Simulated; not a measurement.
# RbCd4As3, PBE with spin-orbit coupling: a self-consistent calculation at fixed positions

Program: an electronic-structure code (development build), plane waves with its own PAW datasets. The cell matches entry 4326073 of the Crystallography Open Database, at 1.040 times its volume per atom.

## Input

Lengths are in Å, energies in eV and positions fractional. Keys for the starting density, mixing and convergence are left out.

```yaml
crystal:
  lattice:
    - [4.534485, 0.0, 0.0]
    - [-2.267243, 3.926983, 0.0]
    - [-2.267243, 1.308994, 12.478477]
  atoms:
    - { symbol: Rb, position: [0.5, 0.5, 0.5] }
    - { symbol: Cd, position: [0.08647, 0.91353, 0.25941] }
    - { symbol: Cd, position: [0.91353, 0.08647, 0.74059] }
    - { symbol: Cd, position: [0.30242, 0.69758, 0.90726] }
    - { symbol: Cd, position: [0.69758, 0.30242, 0.09274] }
    - { symbol: As, position: [0.231, 0.769, 0.693] }
    - { symbol: As, position: [0.769, 0.231, 0.307] }
    - { symbol: As, position: [0.0, 0.0, 0.0] }
kpoints:
  mp_grid: { grid: [5, 5, 2], shift: [0.5, 0.5, 0.0] }
magnetization:
  noncollinear: true
  spin_orbit: true
scf:
  occupations: { method: fermi_dirac, width: 0.016 }
hamiltonian:
  pseudopotentials: { kind: paw_fr }
  xc: pbe
basis:
  ecutwfc: 420
```

## Result

- Free energy: -50867.2613 eV per cell, -6358.4077 eV per atom (its zero depends on the PAW datasets)
- Energy extrapolated to zero smearing: -50867.2613 eV per cell
- Valence electrons: 134
- k-points at the start of the run: 18
- Spin: spinor wavefunctions, with every site's spin moment under 0.01 μB

Electrons near each atom are the smooth valence density's integral over a sphere (radii in Å: Rb 1.40, Cd 1.40, As 1.40). The spheres may overlap, only waves up to 11 Å⁻¹ are summed, and the values aren't ionic charges.

| Atom | Electrons |
|---|---|
| Rb 1 | 7.47 |
| Cd 2 | 18.74 |
| Cd 3 | 18.74 |
| Cd 4 | 18.67 |
| Cd 5 | 18.67 |
| As 6 | 14.06 |
| As 7 | 14.06 |
| As 8 | 13.97 |

Long-wave Fourier components of the smooth valence density, as its integral over the cell times exp(-iG·r), in electrons:

| h k l | d, Å | Re | Im |
|---|---|---|---|
| 0 0 1 | 12.479 | 26.1 | 0.00 |
| 0 0 2 | 6.239 | -21.4 | 0.00 |
| 0 0 3 | 4.160 | 27.5 | 0.00 |
| 0 1 0 | 3.906 | 25.5 | 0.00 |
| 1 -1 -1 | 3.906 | 25.5 | 0.00 |
| 1 0 0 | 3.906 | 25.5 | 0.00 |
| 0 1 1 | 3.843 | -15.6 | 0.00 |
| 1 -1 0 | 3.843 | -15.6 | 0.00 |
| 1 0 -1 | 3.843 | -15.6 | 0.00 |
| 0 1 -1 | 3.621 | 27.0 | 0.00 |
| 1 0 1 | 3.621 | 27.0 | 0.00 |
| 1 -1 -2 | 3.621 | 27.0 | 0.00 |
| 1 -1 1 | 3.478 | -37.5 | 0.00 |
| 0 1 2 | 3.478 | -37.5 | 0.00 |

This state isn't known to be the ground state.
